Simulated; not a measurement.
# In6Zn8Na2, r2SCAN: a self-consistent calculation at fixed positions

Program: an electronic-structure code (development build), plane waves with its own PAW datasets. The cell is a known structure type with other elements put in, then strained and with its atoms displaced. It was generated, and needn't be a real material.

## Input

Lengths are in Å, energies in eV and positions fractional. Keys for the starting density, mixing and convergence are left out.

```yaml
crystal:
  lattice:
    - [4.256113, 0.017037, 0.015903]
    - [2.142806, 3.690334, 0.030462]
    - [0.083951, 0.137209, 22.337829]
  atoms:
    - { symbol: In, position: [0.609096, 0.661992, 0.761026] }
    - { symbol: In, position: [0.356513, 0.359698, 0.242433] }
    - { symbol: In, position: [0.647248, 0.660789, 0.07613] }
    - { symbol: In, position: [0.325821, 0.334235, 0.589726] }
    - { symbol: In, position: [0.684928, 0.673314, 0.42293] }
    - { symbol: In, position: [0.282532, 0.341298, 0.910452] }
    - { symbol: Zn, position: [0.674528, 0.656166, 0.622499] }
    - { symbol: Zn, position: [0.333464, 0.364245, 0.102479] }
    - { symbol: Zn, position: [0.563476, 0.730504, 0.888615] }
    - { symbol: Zn, position: [0.304263, 0.4296, 0.397699] }
    - { symbol: Zn, position: [0.677513, 0.627206, 0.193084] }
    - { symbol: Zn, position: [0.313853, 0.342808, 0.695794] }
    - { symbol: Zn, position: [0.749512, 0.593811, 0.318501] }
    - { symbol: Zn, position: [0.293534, 0.372043, 0.799911] }
    - { symbol: Na, position: [0.06662, 0.927638, 0.012675] }
    - { symbol: Na, position: [0.957461, 0.013251, 0.496934] }
kpoints:
  mp_grid: { grid: [5, 5, 1], shift: [0.0, 0.0, 0.0] }
magnetization:
  spin_polarized: false
scf:
  occupations: { method: methfessel_paxton, width: 0.0519 }
  lower_state_search: "off"
hamiltonian:
  pseudopotentials: { kind: paw }
  xc: r2scan
basis:
  ecutwfc: 500
```

## Result

- Free energy: -63247.5461 eV per cell, -3952.9716 eV per atom (its zero depends on the PAW datasets)
- Energy extrapolated to zero smearing: -63247.5457 eV per cell
- Valence electrons: 192
- k-points at the start of the run: 13
- Spin: not polarised

Electrons near each atom are the smooth valence density's integral over a sphere (radii in Å: In 1.40, Zn 1.40, Na 1.40). The spheres may overlap, only waves up to 11 Å⁻¹ are summed, and the values aren't ionic charges.

| Atom | Electrons |
|---|---|
| In 1 | 11.59 |
| In 2 | 11.49 |
| In 3 | 11.77 |
| In 4 | 11.72 |
| In 5 | 11.78 |
| In 6 | 11.72 |
| Zn 7 | 11.31 |
| Zn 8 | 11.43 |
| Zn 9 | 11.45 |
| Zn 10 | 11.44 |
| Zn 11 | 11.30 |
| Zn 12 | 11.44 |
| Zn 13 | 11.24 |
| Zn 14 | 11.59 |
| Na 15 | 8.42 |
| Na 16 | 8.36 |

Long-wave Fourier components of the smooth valence density, as its integral over the cell times exp(-iG·r), in electrons:

| h k l | d, Å | Re | Im |
|---|---|---|---|
| 0 0 1 | 22.336 | 0.96 | 3.17 |
| 0 0 2 | 11.168 | -8.39 | 0.07 |
| 0 0 3 | 7.445 | -0.81 | -9.37 |
| 0 0 4 | 5.584 | -17.9 | 0.40 |
| 0 0 5 | 4.467 | 5.07 | -13.1 |
| 0 0 6 | 3.723 | -37.3 | -2.76 |
| 1 1 0 | 3.697 | -37.8 | 0.26 |
| 0 1 0 | 3.682 | -61.4 | 6.92 |
| 1 0 0 | 3.672 | -44.4 | -8.53 |
| 1 1 1 | 3.655 | -3.12 | -10.9 |
| 1 1 -1 | 3.640 | 6.58 | 1.13 |
| 0 1 1 | 3.640 | 11.0 | 9.56 |
| 0 1 -1 | 3.625 | -4.52 | -2.36 |
| 1 0 1 | 3.624 | 11.2 | -16.5 |

This state isn't known to be the ground state.
